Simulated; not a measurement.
# YTaBa2O6, PBE: a self-consistent calculation at fixed positions

Program: an electronic-structure code (development build), plane waves with its own PAW datasets. The cell matches entry 7117503 of the Crystallography Open Database, at 1.038 times its volume per atom.

## Input

Lengths are in Å, energies in eV and positions fractional. Keys for the starting density, mixing and convergence are left out.

```yaml
crystal:
  lattice:
    - [0.0, 4.266314, 4.266314]
    - [4.266314, 0.0, 4.266314]
    - [4.266314, 4.266314, 0.0]
  atoms:
    - { symbol: "Y", position: [0.0, 0.0, 0.0] }
    - { symbol: Ta, position: [0.5, 0.5, 0.5] }
    - { symbol: Ba, position: [0.25, 0.25, 0.25] }
    - { symbol: Ba, position: [0.75, 0.75, 0.75] }
    - { symbol: O, position: [0.74, 0.26, 0.26] }
    - { symbol: O, position: [0.26, 0.74, 0.26] }
    - { symbol: O, position: [0.26, 0.74, 0.74] }
    - { symbol: O, position: [0.74, 0.26, 0.74] }
    - { symbol: O, position: [0.26, 0.26, 0.74] }
    - { symbol: O, position: [0.74, 0.74, 0.26] }
kpoints:
  mp_grid: { grid: [4, 4, 4], shift: [0.0, 0.0, 0.0] }
magnetization:
  spin_polarized: false
scf:
  occupations: { method: fermi_dirac }
  lower_state_search: "off"
hamiltonian:
  pseudopotentials: { kind: paw }
  xc: pbe
basis:
  ecutwfc: 420
```

## Result

- Free energy: -29101.4065 eV per cell, -2910.1407 eV per atom (its zero depends on the PAW datasets)
- Energy extrapolated to zero smearing: -29101.4065 eV per cell
- Valence electrons: 80
- k-points at the start of the run: 8
- Spin: not polarised

Electrons near each atom are the smooth valence density's integral over a sphere (radii in Å: Y 1.40, Ta 1.40, Ba 1.40, O 0.95). The spheres may overlap, only waves up to 11 Å⁻¹ are summed, and the values aren't ionic charges.

| Atom | Electrons |
|---|---|
| Y 1 | 9.22 |
| Ta 2 | 11.53 |
| Ba 3 | 7.34 |
| Ba 4 | 7.34 |
| O 5 | 5.70 |
| O 6 | 5.70 |
| O 7 | 5.70 |
| O 8 | 5.70 |
| O 9 | 5.70 |
| O 10 | 5.70 |

Long-wave Fourier components of the smooth valence density, as its integral over the cell times exp(-iG·r), in electrons:

| h k l | d, Å | Re | Im |
|---|---|---|---|
| 0 0 1 | 4.926 | -3.68 | 0.00 |
| 0 1 0 | 4.926 | -3.68 | 0.00 |
| 1 0 0 | 4.926 | -3.68 | 0.00 |
| 1 1 1 | 4.926 | -3.68 | 0.00 |
| 0 1 1 | 4.266 | 15.6 | 0.00 |
| 1 0 1 | 4.266 | 15.6 | 0.00 |
| 1 1 0 | 4.266 | 15.6 | 0.00 |
| 1 2 1 | 3.017 | 9.68 | 0.00 |
| 2 1 1 | 3.017 | 9.68 | 0.00 |
| 0 1 -1 | 3.017 | 9.68 | 0.00 |
| 1 0 -1 | 3.017 | 9.68 | 0.00 |
| 1 1 2 | 3.017 | 9.68 | 0.00 |
| 1 -1 0 | 3.017 | 9.68 | 0.00 |
| 0 1 2 | 2.573 | -0.38 | 0.00 |

This state isn't known to be the ground state.
